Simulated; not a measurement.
# Cu2Te2Na2, HSE06: a self-consistent calculation at fixed positions

Program: an electronic-structure code (development build), plane waves with its own PAW datasets. The cell is a crystal's, with a point defect. It was generated, and needn't be a real material.

## Input

Lengths are in Å, energies in eV and positions fractional. Keys for the starting density, mixing and convergence are left out.

```yaml
crystal:
  lattice:
    - [4.459482, -0.002611, 0.003328]
    - [-0.002611, 4.464178, -0.016265]
    - [0.005402, -0.026403, 7.240545]
  atoms:
    - { symbol: Cu, position: [0.72466, 0.209396, 0.508705], spin: 1.0 }
    - { symbol: Cu, position: [0.355346, 0.733402, 0.459114], spin: -1.0 }
    - { symbol: Te, position: [0.287469, 0.183672, 0.159519] }
    - { symbol: Na, position: [0.733604, 0.646049, 0.884088] }
    - { symbol: Na, position: [0.261466, 0.211814, 0.716101] }
    - { symbol: Te, position: [0.720871, 0.752139, 0.243302] }
kpoints:
  mp_grid: { grid: [2, 2, 2], shift: [0, 0, 0] }
magnetization:
  spin_polarized: true
scf:
  occupations: { method: fermi_dirac, width: 0.0111 }
hamiltonian:
  pseudopotentials: { kind: paw }
  xc: hse06
basis:
  ecutwfc: 420
```

## Result

The hybrid ran on the mesh above. Its free energy and density were then corrected to a 4×4×3 mesh, by adding the change that a PBE run showed between the two meshes.

- Free energy: -30187.8952 eV per cell, -5031.3159 eV per atom (its zero depends on the PAW datasets)
- Valence electrons: 88
- k-points at the start of the run: 8
- Spin: collinear
- Total spin moment of the cell: about -0.1 μB

Electrons near each atom are the smooth valence density's integral over a sphere (radii in Å: Cu 1.40, Te 1.40, Na 1.40). The spheres may overlap, only waves up to 11 Å⁻¹ are summed, and the values aren't ionic charges. The spin moments are the program's own, from other spheres that don't overlap.

| Atom | Electrons | Spin moment, μB |
|---|---|---|
| Cu 1 | 18.25 | 0.00 |
| Cu 2 | 18.52 | 0.00 |
| Te 3 | 14.06 | 0.01 |
| Na 4 | 8.32 | 0.00 |
| Na 5 | 8.37 | 0.00 |
| Te 6 | 14.26 | 0.00 |

Long-wave Fourier components of the smooth valence density, as the integral over the cell of the density times exp(-iG·r), in electrons:

| h k l | d, Å | Re | Im |
|---|---|---|---|
| 0 0 1 | 7.240 | -22.7 | -16.4 |
| 0 1 0 | 4.464 | 4.80 | 0.03 |
| 1 0 0 | 4.460 | -19.4 | 3.47 |
| 0 1 -1 | 3.812 | -14.2 | 5.35 |
| 1 0 1 | 3.800 | 10.1 | 3.40 |
| 1 0 -1 | 3.795 | 10.2 | -7.62 |
| 0 1 1 | 3.788 | 6.93 | -3.71 |
| 0 0 2 | 3.620 | 8.43 | -0.83 |
| 1 -1 0 | 3.157 | 4.13 | 2.11 |
| 1 1 0 | 3.153 | -4.60 | -11.1 |
| 1 -1 1 | 2.900 | 35.3 | -19.5 |
| 1 1 -1 | 2.895 | -31.2 | -7.11 |
| 1 -1 -1 | 2.887 | 27.5 | -12.7 |
| 1 1 1 | 2.887 | -33.4 | 2.12 |

This state isn't known to be the ground state. The atoms' spin moments are those before the correction to the finer mesh.
